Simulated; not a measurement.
# WC, a composed functional: a self-consistent calculation at fixed positions

Program: an electronic-structure code (development build), plane waves with its own PAW datasets. The cell matches entry 2100648 of the Crystallography Open Database, at 0.992 times its volume per atom.

## Input

Lengths are in Å, energies in eV and positions fractional. Keys for the starting density, mixing and convergence are left out.

```yaml
crystal:
  lattice:
    - [2.88258029, 0.0, 0.0]
    - [-1.44129014, 2.49638435, 0.0]
    - [0.0, 0.0, 2.81395692]
  atoms:
    - { symbol: W, position: [0.0, 0.0, 0.0] }
    - { symbol: C, position: [0.6667, 0.3333, 0.5] }
kpoints:
  mp_grid: { grid: [7, 7, 6], shift: [0.0, 0.0, 0.5] }
magnetization:
  spin_polarized: false
scf:
  occupations: { method: fermi_dirac }
  lower_state_search: "off"
hamiltonian:
  pseudopotentials: { kind: paw }
  xc: { exchange: slater, correlation: pbe }
basis:
  ecutwfc: 420
```

## Result

- Free energy: -10282.9780 eV per cell, -5141.4890 eV per atom (its zero depends on the PAW datasets)
- Energy extrapolated to zero smearing: -10282.9727 eV per cell
- Valence electrons: 18
- k-points at the start of the run: 48
- Spin: not polarised

Electrons near each atom are the smooth valence density's integral over a sphere (radii in Å: W 1.40, C 1.06). The spheres may overlap, only waves up to 11 Å⁻¹ are summed, and the values aren't ionic charges.

| Atom | Electrons |
|---|---|
| W 1 | 13.12 |
| C 2 | 4.08 |

Long-wave Fourier components of the smooth valence density, as its integral over the cell times exp(-iG·r), in electrons:

| h k l | d, Å | Re | Im |
|---|---|---|---|
| 0 0 1 | 2.814 | 4.60 | 0.00 |
| 1 -1 0 | 2.496 | 4.80 | -1.56 |
| 0 1 0 | 2.496 | 4.80 | -1.56 |
| 1 0 0 | 2.496 | 4.80 | 1.56 |
| 1 -1 1 | 1.867 | 3.81 | 0.86 |
| 1 -1 -1 | 1.867 | 3.81 | 0.86 |
| 0 1 1 | 1.867 | 3.81 | 0.86 |
| 0 1 -1 | 1.867 | 3.81 | 0.86 |
| 1 0 1 | 1.867 | 3.81 | -0.86 |
| 1 0 -1 | 1.867 | 3.81 | -0.86 |
| 1 -2 0 | 1.441 | 1.97 | 0.00 |
| 2 -1 0 | 1.441 | 1.97 | 0.00 |
| 1 1 0 | 1.441 | 1.97 | 0.00 |
| 0 0 2 | 1.407 | 1.77 | 0.00 |

This state isn't known to be the ground state.
